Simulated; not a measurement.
# Fe8Ce4, a composed functional: a self-consistent calculation at fixed positions

Program: an electronic-structure code (development build), plane waves with its own PAW datasets. The cell matches entry 1540986 of the Crystallography Open Database, at 1.013 times its volume per atom.

## Input

Lengths are in Å, energies in eV and positions fractional. Keys for the starting density, mixing and convergence are left out.

```yaml
crystal:
  lattice:
    - [0.0, 3.67626413, 3.67626413]
    - [3.67626413, 0.0, 3.67626413]
    - [7.35252825, 7.35252825, 0.0]
  atoms:
    - { symbol: Fe, position: [0.625, 0.625, 0.3125] }
    - { symbol: Fe, position: [0.625, 0.625, 0.8125] }
    - { symbol: Fe, position: [0.125, 0.625, 0.3125] }
    - { symbol: Fe, position: [0.125, 0.625, 0.8125] }
    - { symbol: Fe, position: [0.625, 0.625, 0.0625] }
    - { symbol: Fe, position: [0.625, 0.625, 0.5625] }
    - { symbol: Fe, position: [0.625, 0.125, 0.3125] }
    - { symbol: Fe, position: [0.625, 0.125, 0.8125] }
    - { symbol: Ce, position: [0.0, 0.0, 0.0] }
    - { symbol: Ce, position: [0.0, 0.0, 0.5] }
    - { symbol: Ce, position: [0.25, 0.25, 0.125] }
    - { symbol: Ce, position: [0.25, 0.25, 0.625] }
kpoints:
  mp_grid: { grid: [4, 4, 2], shift: [0.0, 0.0, 0.0] }
magnetization:
  spin_polarized: true
scf:
  occupations: { method: fermi_dirac }
hamiltonian:
  pseudopotentials: { kind: paw }
  xc:
    exchange: { pbe: { weight: 1.0, kappa: 0.957, mu: 0.2763 } }
    correlation: pbe
basis:
  ecutwfc: 420
```

## Result

- Free energy: -62571.7726 eV per cell, -5214.3144 eV per atom (its zero depends on the PAW datasets)
- Energy extrapolated to zero smearing: -62571.4322 eV per cell
- Valence electrons: 176
- k-points at the start of the run: 20 (the crystal's symmetry wasn't imposed)
- Spin: collinear
- Total spin moment of the cell: about 10.6 μB

Electrons near each atom are the smooth valence density's integral over a sphere (radii in Å: Fe 1.40, Ce 1.40). The spheres may overlap, only waves up to 11 Å⁻¹ are summed, and the values aren't ionic charges. The spin moments are the program's own, from other spheres that don't overlap.

| Atom | Electrons | Spin moment, μB |
|---|---|---|
| Fe 1 | 15.72 | 2.04 |
| Fe 2 | 15.72 | 2.04 |
| Fe 3 | 15.72 | 2.04 |
| Fe 4 | 15.72 | 2.04 |
| Fe 5 | 15.72 | 2.04 |
| Fe 6 | 15.72 | 2.04 |
| Fe 7 | 15.72 | 2.04 |
| Fe 8 | 15.72 | 2.04 |
| Ce 9 | 9.60 | -0.99 |
| Ce 10 | 9.60 | -0.99 |
| Ce 11 | 9.60 | -0.99 |
| Ce 12 | 9.60 | -0.99 |

Long-wave Fourier components of the smooth valence density, as its integral over the cell times exp(-iG·r), in electrons:

| h k l | d, Å | Re | Im |
|---|---|---|---|
| 1 0 0 | 4.245 | -23.4 | 23.4 |
| 0 1 0 | 4.245 | -23.4 | 23.4 |
| 1 1 2 | 4.245 | -23.4 | -23.4 |
| 0 0 2 | 4.245 | -23.4 | 23.4 |
| 2 1 2 | 2.599 | 13.7 | 0.00 |
| 1 2 2 | 2.599 | 13.7 | 0.00 |
| 1 -1 0 | 2.599 | 13.7 | 0.00 |
| 1 0 -2 | 2.599 | 13.7 | 0.00 |
| 0 1 -2 | 2.599 | 13.7 | 0.00 |
| 1 1 4 | 2.599 | 13.7 | 0.00 |
| 2 2 2 | 2.217 | 30.5 | -30.5 |
| 1 2 0 | 2.217 | 30.5 | 30.5 |
| 2 1 0 | 2.217 | 30.5 | 30.5 |
| 0 2 2 | 2.217 | 30.5 | 30.5 |

This state isn't known to be the ground state. An open f shell has many self-consistent states, and a run often ends in a higher one.
